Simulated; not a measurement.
# Ca2Ni2Ge2H2, B3LYP: a self-consistent calculation at fixed positions

Program: an electronic-structure code (development build), plane waves with its own PAW datasets. The cell matches entry 4118244 of the Crystallography Open Database, at 0.990 times its volume per atom.

## Input

Lengths are in Å, energies in eV and positions fractional. Keys for the starting density, mixing and convergence are left out.

```yaml
crystal:
  lattice:
    - [3.990183, 0.0, 0.0]
    - [0.0, 3.990183, 0.0]
    - [0.0, 0.0, 7.73862]
  atoms:
    - { symbol: Ca, position: [0.25, 0.25, 0.1507] }
    - { symbol: Ca, position: [0.75, 0.75, 0.8493] }
    - { symbol: Ni, position: [0.75, 0.25, 0.5] }
    - { symbol: Ni, position: [0.25, 0.75, 0.5] }
    - { symbol: Ge, position: [0.25, 0.25, 0.6605] }
    - { symbol: Ge, position: [0.75, 0.75, 0.3395] }
    - { symbol: H, position: [0.75, 0.25, 0.0] }
    - { symbol: H, position: [0.25, 0.75, 0.0] }
kpoints:
  mp_grid: { grid: [3, 3, 2], shift: [0, 0, 0] }
magnetization:
  spin_polarized: false
scf:
  occupations: { method: fermi_dirac, width: 0.0837 }
hamiltonian:
  pseudopotentials: { kind: paw }
  xc: b3lyp
basis:
  ecutwfc: 420
```

## Result

The hybrid ran on the mesh above. Its free energy and density were then corrected to a 5×5×3 mesh, by adding the change that a BLYP run showed between the two meshes.

- Free energy: -23981.3480 eV per cell, -2997.6685 eV per atom (its zero depends on the PAW datasets)
- Valence electrons: 86
- k-points at the start of the run: 6
- Spin: not polarised

Electrons near each atom are the smooth valence density's integral over a sphere (radii in Å: Ca 1.40, Ni 1.38, Ge 1.40, H 0.66). The spheres may overlap, only waves up to 11 Å⁻¹ are summed, and the values aren't ionic charges.

| Atom | Electrons |
|---|---|
| Ca 1 | 8.44 |
| Ca 2 | 8.44 |
| Ni 3 | 17.83 |
| Ni 4 | 17.83 |
| Ge 5 | 13.13 |
| Ge 6 | 13.13 |
| H 7 | 0.69 |
| H 8 | 0.69 |

Long-wave Fourier components of the smooth valence density, as its integral over the cell times exp(-iG·r), in electrons:

| h k l | d, Å | Re | Im |
|---|---|---|---|
| 0 0 1 | 7.739 | -36.0 | 0.00 |
| 0 0 2 | 3.869 | 18.2 | 0.00 |
| 0 1 1 | 3.546 | 7.59 | 0.00 |
| 0 1 -1 | 3.546 | -7.59 | 0.00 |
| 1 0 1 | 3.546 | 7.59 | 0.00 |
| 1 0 -1 | 3.546 | -7.59 | 0.00 |
| 1 1 0 | 2.821 | -1.14 | 0.00 |
| 1 -1 0 | 2.821 | 1.14 | 0.00 |
| 0 1 2 | 2.778 | -26.6 | 0.00 |
| 0 1 -2 | 2.778 | 26.6 | 0.00 |
| 1 0 2 | 2.778 | -26.6 | 0.00 |
| 1 0 -2 | 2.778 | 26.6 | 0.00 |
| 1 1 1 | 2.651 | -20.5 | 0.00 |
| 1 1 -1 | 2.651 | -20.5 | 0.00 |

This state isn't known to be the ground state.
